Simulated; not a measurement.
# Al4Au4, PBE: a self-consistent calculation at fixed positions

Program: an electronic-structure code (development build), plane waves with its own PAW datasets. The cell is strained, with displaced atoms. It was generated, and needn't be a real material.

## Input

Lengths are in Å, energies in eV and positions fractional. Keys for the starting density, mixing and convergence are left out.

```yaml
crystal:
  lattice:
    - [6.397662, -0.122652, 0.048809]
    - [-0.063792, 3.404229, -0.03006]
    - [-0.298195, -0.050398, 6.373261]
  atoms:
    - { symbol: Al, position: [0.328336, 0.303258, 0.896401] }
    - { symbol: Al, position: [0.715464, 0.802332, 0.083547] }
    - { symbol: Au, position: [0.492702, 0.206461, 0.294289] }
    - { symbol: Au, position: [0.505841, 0.688985, 0.701204] }
    - { symbol: Au, position: [0.997043, 0.234818, 0.183709] }
    - { symbol: Au, position: [0.013888, 0.814892, 0.843411] }
    - { symbol: Al, position: [0.844168, 0.213909, 0.590973] }
    - { symbol: Al, position: [0.155748, 0.737131, 0.462555] }
kpoints:
  mp_grid: { grid: [3, 5, 3], shift: [0.5, 0.0, 0.0] }
magnetization:
  spin_polarized: false
scf:
  occupations: { method: cold, width: 0.2982 }
  lower_state_search: "off"
hamiltonian:
  pseudopotentials: { kind: paw }
  xc: pbe
basis:
  ecutwfc: 420
```

## Result

- Free energy: -54748.4346 eV per cell, -6843.5543 eV per atom (its zero depends on the PAW datasets)
- Energy extrapolated to zero smearing: -54748.4294 eV per cell
- Valence electrons: 88
- k-points at the start of the run: 23
- Spin: not polarised

Electrons near each atom are the smooth valence density's integral over a sphere (radii in Å: Al 1.40, Au 1.40). The spheres may overlap, only waves up to 11 Å⁻¹ are summed, and the values aren't ionic charges.

| Atom | Electrons |
|---|---|
| Al 1 | 2.60 |
| Al 2 | 2.43 |
| Au 3 | 17.88 |
| Au 4 | 18.09 |
| Au 5 | 18.11 |
| Au 6 | 18.21 |
| Al 7 | 2.19 |
| Al 8 | 2.16 |

Long-wave Fourier components of the smooth valence density, as its integral over the cell times exp(-iG·r), in electrons:

| h k l | d, Å | Re | Im |
|---|---|---|---|
| 1 0 0 | 6.389 | 0.78 | -1.12 |
| 0 0 1 | 6.375 | 6.15 | -0.69 |
| 1 0 -1 | 4.605 | 20.3 | 0.96 |
| 1 0 1 | 4.426 | 21.5 | -1.38 |
| 0 1 0 | 3.402 | 5.16 | -1.45 |
| 2 0 0 | 3.195 | 47.7 | -1.11 |
| 0 0 2 | 3.187 | -32.4 | 1.45 |
| 1 -1 0 | 3.052 | 6.98 | 0.19 |
| 0 1 -1 | 3.023 | 43.6 | 5.61 |
| 0 1 1 | 2.980 | -36.2 | -3.51 |
| 1 1 0 | 2.956 | 7.23 | -0.67 |
| 2 0 -1 | 2.902 | 0.83 | 0.37 |
| 1 0 -2 | 2.898 | 4.46 | -2.02 |
| 2 0 1 | 2.812 | 7.06 | -1.81 |

This state isn't known to be the ground state.
